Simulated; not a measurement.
# O8Cd4In2, PBE: a self-consistent calculation at fixed positions

Program: an electronic-structure code (development build), plane waves with its own PAW datasets. The cell is a known structure type with other elements put in, at an estimated volume. It was generated, and needn't be a real material.

## Input

Lengths are in Å, energies in eV and positions fractional. Keys for the starting density, mixing and convergence are left out.

```yaml
crystal:
  lattice:
    - [5.48494, 0.0, 0.0]
    - [0.0, 9.779136, 0.0]
    - [0.0, 0.0, 3.157846]
  atoms:
    - { symbol: O, position: [0.37, 0.31, 0.0] }
    - { symbol: O, position: [0.63, 0.69, 0.0] }
    - { symbol: O, position: [0.87, 0.19, 0.0] }
    - { symbol: O, position: [0.13, 0.81, 0.0] }
    - { symbol: Cd, position: [0.058, 0.32, 0.5] }
    - { symbol: Cd, position: [0.942, 0.68, 0.5] }
    - { symbol: Cd, position: [0.558, 0.18, 0.5] }
    - { symbol: Cd, position: [0.442, 0.82, 0.5] }
    - { symbol: In, position: [0.0, 0.0, 0.0] }
    - { symbol: In, position: [0.5, 0.5, 0.0] }
    - { symbol: O, position: [0.21, 0.05, 0.5] }
    - { symbol: O, position: [0.79, 0.95, 0.5] }
    - { symbol: O, position: [0.71, 0.45, 0.5] }
    - { symbol: O, position: [0.29, 0.55, 0.5] }
kpoints:
  mp_grid: { grid: [4, 2, 6], shift: [0.5, 0.0, 0.5] }
magnetization:
  spin_polarized: false
scf:
  occupations: { method: fermi_dirac, width: 0.036 }
  lower_state_search: "off"
hamiltonian:
  pseudopotentials: { kind: paw }
  xc: pbe
basis:
  ecutwfc: 420
```

## Result

- Free energy: -48743.9398 eV per cell, -3481.7100 eV per atom (its zero depends on the PAW datasets)
- Energy extrapolated to zero smearing: -48743.8962 eV per cell
- Valence electrons: 154
- k-points at the start of the run: 12
- Spin: not polarised

Electrons near each atom are the smooth valence density's integral over a sphere (radii in Å: O 0.95, Cd 1.40, In 1.40). The spheres may overlap, only waves up to 11 Å⁻¹ are summed, and the values aren't ionic charges.

| Atom | Electrons |
|---|---|
| O 1 | 5.67 |
| O 2 | 5.67 |
| O 3 | 5.67 |
| O 4 | 5.67 |
| Cd 5 | 18.73 |
| Cd 6 | 18.73 |
| Cd 7 | 18.73 |
| Cd 8 | 18.73 |
| In 9 | 12.47 |
| In 10 | 12.47 |
| O 11 | 5.70 |
| O 12 | 5.70 |
| O 13 | 5.70 |
| O 14 | 5.70 |

Long-wave Fourier components of the smooth valence density, as its integral over the cell times exp(-iG·r), in electrons:

| h k l | d, Å | Re | Im |
|---|---|---|---|
| 0 2 0 | 4.890 | -20.9 | 0.00 |
| 1 1 0 | 4.784 | 4.17 | 0.00 |
| 1 -1 0 | 4.784 | 4.17 | 0.00 |
| 1 2 0 | 3.650 | 15.1 | 0.00 |
| 1 -2 0 | 3.650 | -15.1 | 0.00 |
| 0 0 1 | 3.158 | -40.1 | 0.00 |
| 1 3 0 | 2.802 | 52.5 | 0.00 |
| 1 -3 0 | 2.802 | 52.5 | 0.00 |
| 2 0 0 | 2.743 | 35.6 | 0.00 |
| 0 2 1 | 2.653 | 19.5 | 0.00 |
| 0 2 -1 | 2.653 | 19.5 | 0.00 |
| 2 1 0 | 2.641 | -16.9 | 0.00 |
| 2 -1 0 | 2.641 | 16.9 | 0.00 |
| 1 1 1 | 2.635 | 33.2 | 0.00 |

This state isn't known to be the ground state.
